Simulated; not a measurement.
# Pr4C8, PBE: a self-consistent calculation at fixed positions

Program: an electronic-structure code (development build), plane waves with its own PAW datasets. The cell is a known structure type with other elements put in, at an estimated volume. It was generated, and needn't be a real material.

## Input

Lengths are in Å, energies in eV and positions fractional. Keys for the starting density, mixing and convergence are left out.

```yaml
crystal:
  lattice:
    - [6.95711892, 0.0, 0.0]
    - [0.0, 4.37816063, 0.0]
    - [2.19318071, 0.0, -7.2103273]
  atoms:
    - { symbol: Pr, position: [0.0, 0.18282, 0.75] }
    - { symbol: Pr, position: [0.5, 0.68282, 0.75] }
    - { symbol: Pr, position: [0.0, 0.81718, 0.25] }
    - { symbol: Pr, position: [0.5, 0.31718, 0.25] }
    - { symbol: C, position: [0.2826, 0.1507, 0.9459] }
    - { symbol: C, position: [0.7826, 0.6507, 0.9459] }
    - { symbol: C, position: [0.2174, 0.6507, 0.5541] }
    - { symbol: C, position: [0.7174, 0.1507, 0.5541] }
    - { symbol: C, position: [0.2174, 0.3493, 0.0541] }
    - { symbol: C, position: [0.7174, 0.8493, 0.0541] }
    - { symbol: C, position: [0.2826, 0.8493, 0.4459] }
    - { symbol: C, position: [0.7826, 0.3493, 0.4459] }
kpoints:
  mp_grid: { grid: [3, 4, 3], shift: [0.0, 0.5, 0.5] }
magnetization:
  spin_polarized: true
scf:
  occupations: { method: fermi_dirac }
hamiltonian:
  pseudopotentials: { kind: paw }
  xc: pbe
basis:
  ecutwfc: 420
```

## Result

- Free energy: -29745.1993 eV per cell, -2478.7666 eV per atom (its zero depends on the PAW datasets)
- Energy extrapolated to zero smearing: -29744.8671 eV per cell
- Valence electrons: 84
- k-points at the start of the run: 18 (the crystal's symmetry wasn't imposed)
- Spin: collinear
- Total spin moment of the cell: about 9.8 μB

Electrons near each atom are the smooth valence density's integral over a sphere (radii in Å: Pr 1.40, C 1.06). The spheres may overlap, only waves up to 11 Å⁻¹ are summed, and the values aren't ionic charges. The spin moments are the program's own, from other spheres that don't overlap.

| Atom | Electrons | Spin moment, μB |
|---|---|---|
| Pr 1 | 10.35 | 2.20 |
| Pr 2 | 10.35 | 2.20 |
| Pr 3 | 10.35 | 2.20 |
| Pr 4 | 10.35 | 2.20 |
| C 5 | 4.41 | 0.00 |
| C 6 | 4.41 | 0.00 |
| C 7 | 4.41 | 0.00 |
| C 8 | 4.41 | 0.00 |
| C 9 | 4.41 | 0.00 |
| C 10 | 4.41 | 0.00 |
| C 11 | 4.41 | 0.00 |
| C 12 | 4.41 | 0.00 |

Long-wave Fourier components of the smooth valence density, as its integral over the cell times exp(-iG·r), in electrons:

| h k l | d, Å | Re | Im |
|---|---|---|---|
| 1 1 0 | 3.658 | 8.72 | 0.01 |
| 1 -1 0 | 3.658 | 8.72 | 0.01 |
| 0 0 2 | 3.605 | -10.8 | 0.00 |
| 1 1 1 | 3.495 | 7.28 | 0.00 |
| 1 -1 1 | 3.495 | -7.28 | 0.00 |
| 2 0 0 | 3.328 | 6.25 | 0.00 |
| 1 1 -1 | 3.070 | -34.6 | 0.00 |
| 1 -1 -1 | 3.070 | 34.6 | 0.00 |
| 2 0 2 | 2.902 | -39.8 | 0.00 |
| 1 1 2 | 2.801 | -3.30 | -0.01 |
| 1 -1 2 | 2.801 | -3.30 | -0.01 |
| 1 1 -2 | 2.384 | -13.0 | -0.01 |
| 1 -1 -2 | 2.384 | -13.0 | -0.01 |
| 0 2 0 | 2.189 | -12.1 | 0.00 |

This state isn't known to be the ground state. An open f shell has many self-consistent states, and a run often ends in a higher one.
